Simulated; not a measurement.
# AuNOF6, PBE: a self-consistent calculation at fixed positions

Program: an electronic-structure code (development build), plane waves with its own PAW datasets. The cell is a crystal's, with a point defect. It was generated, and needn't be a real material.

## Input

Lengths are in Å, energies in eV and positions fractional. Keys for the starting density, mixing and convergence are left out.

```yaml
crystal:
  lattice:
    - [3.261795, 5.430517, 0.092624]
    - [-3.173338, 5.379446, 0.104946]
    - [-0.009587, 0.088751, 4.815561]
  atoms:
    - { symbol: Au, position: [0.00162, 0.014222, 0.990471] }
    - { symbol: "N", position: [0.665226, 0.659409, 0.678705] }
    - { symbol: O, position: [0.322696, 0.328697, 0.293534] }
    - { symbol: F, position: [0.319733, 0.841007, 0.212155] }
    - { symbol: F, position: [0.850436, 0.319009, 0.217841] }
    - { symbol: F, position: [0.77614, 0.860781, 0.239265] }
    - { symbol: F, position: [0.14341, 0.158064, 0.773999] }
    - { symbol: F, position: [0.11629, 0.71445, 0.777332] }
    - { symbol: F, position: [0.697727, 0.173807, 0.727206] }
kpoints:
  mp_grid: { grid: [3, 4, 4], shift: [0.5, 0.0, 0.0] }
magnetization:
  spin_polarized: false
scf:
  occupations: { method: gaussian, width: 0.0431 }
  lower_state_search: "off"
hamiltonian:
  pseudopotentials: { kind: paw }
  xc: pbe
basis:
  ecutwfc: 420
```

## Result

- Free energy: -18923.7921 eV per cell, -2102.6436 eV per atom (its zero depends on the PAW datasets)
- Energy extrapolated to zero smearing: -18923.7659 eV per cell
- Valence electrons: 72
- k-points at the start of the run: 26
- Spin: not polarised

Electrons near each atom are the smooth valence density's integral over a sphere (radii in Å: Au 1.40, N 1.02, O 0.95, F 0.96). The spheres may overlap, only waves up to 11 Å⁻¹ are summed, and the values aren't ionic charges.

| Atom | Electrons |
|---|---|
| Au 1 | 17.96 |
| N 2 | 3.81 |
| O 3 | 4.98 |
| F 4 | 6.50 |
| F 5 | 6.54 |
| F 6 | 6.43 |
| F 7 | 6.65 |
| F 8 | 6.57 |
| F 9 | 6.48 |

Long-wave Fourier components of the smooth valence density, as its integral over the cell times exp(-iG·r), in electrons:

| h k l | d, Å | Re | Im |
|---|---|---|---|
| 1 0 0 | 5.568 | 20.2 | 1.12 |
| 0 1 0 | 5.489 | 20.9 | -2.94 |
| 1 1 0 | 5.402 | 18.5 | -2.89 |
| 0 0 1 | 4.813 | 16.2 | -0.47 |
| 1 0 1 | 3.669 | 17.5 | 2.94 |
| 1 1 1 | 3.661 | 12.3 | 1.52 |
| 0 1 1 | 3.660 | 16.6 | 1.46 |
| 1 0 -1 | 3.614 | 14.4 | -7.61 |
| 0 1 -1 | 3.579 | 12.6 | -1.29 |
| 1 1 -1 | 3.530 | 17.4 | -8.32 |
| 1 -1 0 | 3.217 | 8.64 | 2.27 |
| 2 1 0 | 3.164 | 9.37 | -2.43 |
| 1 2 0 | 3.121 | 7.94 | -3.30 |
| 2 0 0 | 2.784 | -7.53 | -2.20 |

This state isn't known to be the ground state.
